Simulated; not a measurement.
# Pb9Ce3, a composed functional: a self-consistent calculation at fixed positions

Program: an electronic-structure code (development build), plane waves with its own PAW datasets. The cell is a slab in vacuum. It was generated, and needn't be a real material.

## Input

Lengths are in Å, energies in eV and positions fractional. Keys for the starting density, mixing and convergence are left out.

```yaml
crystal:
  lattice:
    - [4.817434, 0.0, 0.0]
    - [0.007247, -4.740363, 0.0]
    - [0.0, 0.0, 28.65866738]
  atoms:
    - { symbol: Pb, position: [0.491534, 0.001646, 0.37826896] }
    - { symbol: Pb, position: [0.498607, 0.006521, 0.53980752] }
    - { symbol: Pb, position: [0.48652, 0.025845, 0.70340561] }
    - { symbol: Pb, position: [0.992465, 0.511731, 0.37752843] }
    - { symbol: Pb, position: [0.991019, 0.508029, 0.54149226] }
    - { symbol: Pb, position: [0.982341, 0.513102, 0.70248131] }
    - { symbol: Pb, position: [0.495014, 0.508689, 0.29659439] }
    - { symbol: Pb, position: [0.490729, 0.507565, 0.45998698] }
    - { symbol: Pb, position: [0.484297, 0.519329, 0.6215192] }
    - { symbol: Ce, position: [0.999056, 0.996326, 0.2971095] }
    - { symbol: Ce, position: [0.004205, 0.012679, 0.45929444] }
    - { symbol: Ce, position: [0.974999, 0.015754, 0.62268793] }
kpoints:
  mp_grid: { grid: [4, 4, 1], shift: [0.5, 0.0, 0.0] }
magnetization:
  spin_polarized: false
scf:
  occupations: { method: fermi_dirac }
  lower_state_search: "off"
hamiltonian:
  pseudopotentials: { kind: paw }
  xc: { exchange: { rpbe: 0.6, b88: 0.4 }, correlation: vwn5 }
efield:
  axis: 3
  dipole_correction: true
basis:
  ecutwfc: 420
```

## Result

- Free energy: -128253.9409 eV per cell, -10687.8284 eV per atom (its zero depends on the PAW datasets)
- Energy extrapolated to zero smearing: -128253.5678 eV per cell
- Valence electrons: 162
- k-points at the start of the run: 8
- Spin: not polarised

Electrons near each atom are the smooth valence density's integral over a sphere (radii in Å: Pb 1.40, Ce 1.40). The spheres may overlap, only waves up to 11 Å⁻¹ are summed, and the values aren't ionic charges.

| Atom | Electrons |
|---|---|
| Pb 1 | 12.18 |
| Pb 2 | 12.18 |
| Pb 3 | 12.06 |
| Pb 4 | 12.18 |
| Pb 5 | 12.18 |
| Pb 6 | 12.07 |
| Pb 7 | 12.15 |
| Pb 8 | 12.19 |
| Pb 9 | 12.18 |
| Ce 10 | 9.37 |
| Ce 11 | 9.44 |
| Ce 12 | 9.45 |

Long-wave Fourier components of the smooth valence density, as its integral over the cell times exp(-iG·r), in electrons:

| h k l | d, Å | Re | Im |
|---|---|---|---|
| 0 0 1 | 28.659 | -106 | 1.08 |
| 0 0 2 | 14.329 | 4.12 | -0.18 |
| 0 0 3 | 9.553 | 35.8 | -1.38 |
| 0 0 4 | 7.165 | -4.33 | 0.15 |
| 0 0 5 | 5.732 | -22.7 | 4.33 |
| 1 0 0 | 4.817 | -8.31 | -0.20 |
| 0 0 6 | 4.776 | 5.38 | -7.78 |
| 1 0 1 | 4.751 | 4.31 | 1.84 |
| 1 0 -1 | 4.751 | 6.44 | -1.39 |
| 0 1 0 | 4.740 | -8.33 | 1.07 |
| 0 1 1 | 4.677 | 6.94 | 0.69 |
| 0 1 -1 | 4.677 | 3.76 | -2.29 |
| 1 0 2 | 4.566 | 0.95 | -0.46 |
| 1 0 -2 | 4.566 | -1.48 | -0.10 |

This state isn't known to be the ground state.
